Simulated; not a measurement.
# C, r2SCAN: a self-consistent calculation at fixed positions

Program: an electronic-structure code (development build), plane waves with its own PAW datasets. The system is an isolated atom, molecule or cluster in a periodic box.

## Input

Lengths are in Å, energies in eV and positions fractional. Keys for the starting density, mixing and convergence are left out.

```yaml
crystal:
  lattice:
    - [10.467532, 0.0, 0.0]
    - [0.0, 10.52024, 0.0]
    - [0.0, 0.0, 11.709778]
  atoms:
    - { symbol: C, position: [0.836266, 0.809119, 0.163501] }
kpoints:
  mp_grid: { grid: [1, 1, 1], shift: [0.0, 0.0, 0.0] }
magnetization:
  spin_polarized: false
scf:
  occupations: { method: gaussian, width: 0.2528 }
  lower_state_search: "off"
hamiltonian:
  pseudopotentials: { kind: paw }
  xc: r2scan
basis:
  ecutwfc: 500
```

## Result

- Free energy: -242.2382 eV per cell, -242.2382 eV per atom (its zero depends on the PAW datasets)
- Energy extrapolated to zero smearing: -242.0432 eV per cell
- Valence electrons: 4
- k-points at the start of the run: 1
- Spin: not polarised

Electrons near each atom are the smooth valence density's integral over a sphere (radii in Å: C 1.06). The spheres may overlap, only waves up to 11 Å⁻¹ are summed, and the values aren't ionic charges.

| Atom | Electrons |
|---|---|
| C 1 | 2.85 |

Long-wave Fourier components of the smooth valence density, as its integral over the cell times exp(-iG·r), in electrons:

| h k l | d, Å | Re | Im |
|---|---|---|---|
| 0 0 1 | 11.710 | 1.97 | -3.26 |
| 0 1 0 | 10.520 | 1.37 | 3.51 |
| 1 0 0 | 10.467 | 1.94 | 3.23 |
| 0 1 1 | 7.826 | 3.54 | 0.62 |
| 0 1 -1 | 7.826 | -2.19 | 2.85 |
| 1 0 1 | 7.804 | 3.60 | 0.01 |
| 1 0 -1 | 7.804 | -1.68 | 3.18 |
| 1 1 0 | 7.420 | -2.17 | 2.82 |
| 1 -1 0 | 7.420 | 3.50 | -0.60 |
| 1 1 1 | 6.268 | 1.23 | 3.17 |
| 1 1 -1 | 6.268 | -3.37 | -0.39 |
| 1 -1 1 | 6.268 | 1.24 | -3.16 |
| 1 -1 -1 | 6.268 | 2.23 | 2.57 |
| 0 0 2 | 5.855 | -1.54 | -2.94 |

This state isn't known to be the ground state.
